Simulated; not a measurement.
# BrIr2Si2, LDA with spin-orbit coupling: a self-consistent calculation at fixed positions

Program: an electronic-structure code (development build), plane waves with its own PAW datasets. The cell is a known structure type with other elements put in, then strained and with its atoms displaced. It was generated, and needn't be a real material.

## Input

Lengths are in Å, energies in eV and positions fractional. Keys for the starting density, mixing and convergence are left out.

```yaml
crystal:
  lattice:
    - [-0.064243, 4.209394, 0.055887]
    - [4.432808, -0.064243, -0.025966]
    - [2.21462, 2.00728, -4.871513]
  atoms:
    - { symbol: Br, position: [0.970807, 0.024258, 0.985229] }
    - { symbol: Ir, position: [0.758305, 0.237747, 0.491278], spin: 1, spin_axis: [0.38749, 0.35121, -0.85235] }
    - { symbol: Ir, position: [0.282263, 0.690755, 0.524658], spin: 1, spin_axis: [0.38749, 0.35121, -0.85235] }
    - { symbol: Si, position: [0.339911, 0.355172, 0.227468] }
    - { symbol: Si, position: [0.601375, 0.637919, 0.72611] }
kpoints:
  mp_grid: { grid: [5, 5, 4], shift: [0.5, 0.0, 0.5] }
magnetization:
  noncollinear: true
  spin_orbit: true
scf:
  occupations: { method: fermi_dirac }
hamiltonian:
  pseudopotentials: { kind: paw_fr }
  xc: lda
basis:
  ecutwfc: 420
```

## Result

- Free energy: -27298.1922 eV per cell, -5459.6384 eV per atom (its zero depends on the PAW datasets)
- Energy extrapolated to zero smearing: -27298.1463 eV per cell
- Valence electrons: 49
- k-points at the start of the run: 100
- Spin: spinor wavefunctions, with every site's spin moment under 0.01 μB

Electrons near each atom are the smooth valence density's integral over a sphere (radii in Å: Br 1.40, Ir 1.40, Si 1.40). The spheres may overlap, only waves up to 11 Å⁻¹ are summed, and the values aren't ionic charges.

| Atom | Electrons |
|---|---|
| Br 1 | 5.95 |
| Ir 2 | 15.99 |
| Ir 3 | 16.16 |
| Si 4 | 3.45 |
| Si 5 | 4.33 |

Long-wave Fourier components of the smooth valence density, as its integral over the cell times exp(-iG·r), in electrons:

| h k l | d, Å | Re | Im |
|---|---|---|---|
| 0 0 1 | 4.885 | -22.3 | 1.84 |
| 0 1 1 | 4.053 | 2.31 | -0.59 |
| 0 1 0 | 4.018 | -1.83 | -1.47 |
| 1 0 0 | 3.901 | -0.27 | 0.54 |
| 1 0 1 | 3.827 | 5.79 | -0.55 |
| 1 -1 0 | 3.097 | -13.7 | 8.39 |
| 1 1 1 | 3.007 | -15.2 | 0.25 |
| 1 -1 -1 | 2.649 | 18.6 | -4.74 |
| 0 1 2 | 2.639 | 4.15 | 0.47 |
| 0 1 -1 | 2.610 | 7.23 | 0.52 |
| 1 0 -1 | 2.609 | 2.52 | 0.39 |
| 1 -1 1 | 2.584 | 16.3 | -5.51 |
| 1 1 0 | 2.573 | 18.5 | 1.54 |
| 1 1 2 | 2.548 | 18.3 | 0.35 |

This state isn't known to be the ground state.
